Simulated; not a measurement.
# Ir6Fe2Dy2, PBE: a self-consistent calculation at fixed positions

Program: an electronic-structure code (development build), plane waves with its own PAW datasets. The cell is a known structure type with other elements put in, at an estimated volume. It was generated, and needn't be a real material.

## Input

Lengths are in Å, energies in eV and positions fractional. Keys for the starting density, mixing and convergence are left out.

```yaml
crystal:
  lattice:
    - [4.11374768, 0.0, 4.11374768]
    - [0.0, 4.11374768, 0.0]
    - [4.11374768, 0.0, -4.11374768]
  atoms:
    - { symbol: Ir, position: [0.25, 0.5, 0.25], spin: 1.0 }
    - { symbol: Ir, position: [0.75, 0.5, 0.75], spin: 1.0 }
    - { symbol: Ir, position: [0.25, 0.5, 0.75], spin: 1.0 }
    - { symbol: Ir, position: [0.75, 0.5, 0.25], spin: 1.0 }
    - { symbol: Ir, position: [0.0, 0.0, 0.5], spin: 1.0 }
    - { symbol: Ir, position: [0.5, 0.0, 0.0], spin: 1.0 }
    - { symbol: Fe, position: [0.0, 0.5, 0.5], spin: 4.0 }
    - { symbol: Fe, position: [0.5, 0.5, 0.0], spin: 4.0 }
    - { symbol: Dy, position: [0.0, 0.0, 0.0], spin: 5.0 }
    - { symbol: Dy, position: [0.5, 0.0, 0.5], spin: 5.0 }
kpoints:
  mp_grid: { grid: [3, 5, 3], shift: [0.0, 0.0, 0.0] }
magnetization:
  spin_polarized: true
scf:
  occupations: { method: fermi_dirac, width: 0.0858 }
hamiltonian:
  pseudopotentials: { kind: paw }
  xc: pbe
basis:
  ecutwfc: 420
```

## Result

- Free energy: -101768.6879 eV per cell, -10176.8688 eV per atom (its zero depends on the PAW datasets)
- Energy extrapolated to zero smearing: -101768.4555 eV per cell
- Valence electrons: 174
- k-points at the start of the run: 23 (the crystal's symmetry wasn't imposed)
- Spin: collinear
- Total spin moment of the cell: about 9.5 μB

Electrons near each atom are the smooth valence density's integral over a sphere (radii in Å: Ir 1.40, Fe 1.40, Dy 1.40). The spheres may overlap, only waves up to 11 Å⁻¹ are summed, and the values aren't ionic charges. The spin moments are the program's own, from other spheres that don't overlap.

| Atom | Electrons | Spin moment, μB |
|---|---|---|
| Ir 1 | 16.77 | 0.01 |
| Ir 2 | 16.77 | 0.01 |
| Ir 3 | 16.77 | 0.01 |
| Ir 4 | 16.77 | 0.01 |
| Ir 5 | 16.78 | 0.07 |
| Ir 6 | 16.78 | -0.07 |
| Fe 7 | 19.89 | 1.13 |
| Fe 8 | 19.88 | -1.24 |
| Dy 9 | 18.14 | 4.78 |
| Dy 10 | 18.14 | 4.78 |

Long-wave Fourier components of the smooth valence density, as its integral over the cell times exp(-iG·r), in electrons:

| h k l | d, Å | Re | Im |
|---|---|---|---|
| 0 1 0 | 4.114 | -21.2 | 0.00 |
| 1 0 1 | 4.114 | -21.3 | 0.00 |
| 1 0 -1 | 4.114 | -21.3 | 0.00 |
| 0 0 2 | 2.909 | 27.7 | 0.00 |
| 1 1 1 | 2.909 | 27.7 | 0.00 |
| 1 1 -1 | 2.909 | 27.7 | 0.00 |
| 1 -1 1 | 2.909 | 27.7 | 0.00 |
| 1 -1 -1 | 2.909 | 27.7 | 0.00 |
| 2 0 0 | 2.909 | 27.7 | 0.00 |
| 0 1 2 | 2.375 | 46.2 | 0.00 |
| 0 1 -2 | 2.375 | 46.2 | 0.00 |
| 2 1 0 | 2.375 | 46.2 | 0.00 |
| 2 -1 0 | 2.375 | 46.2 | 0.00 |
| 0 2 0 | 2.057 | 70.8 | 0.00 |

This state isn't known to be the ground state. An open f shell has many self-consistent states, and a run often ends in a higher one.
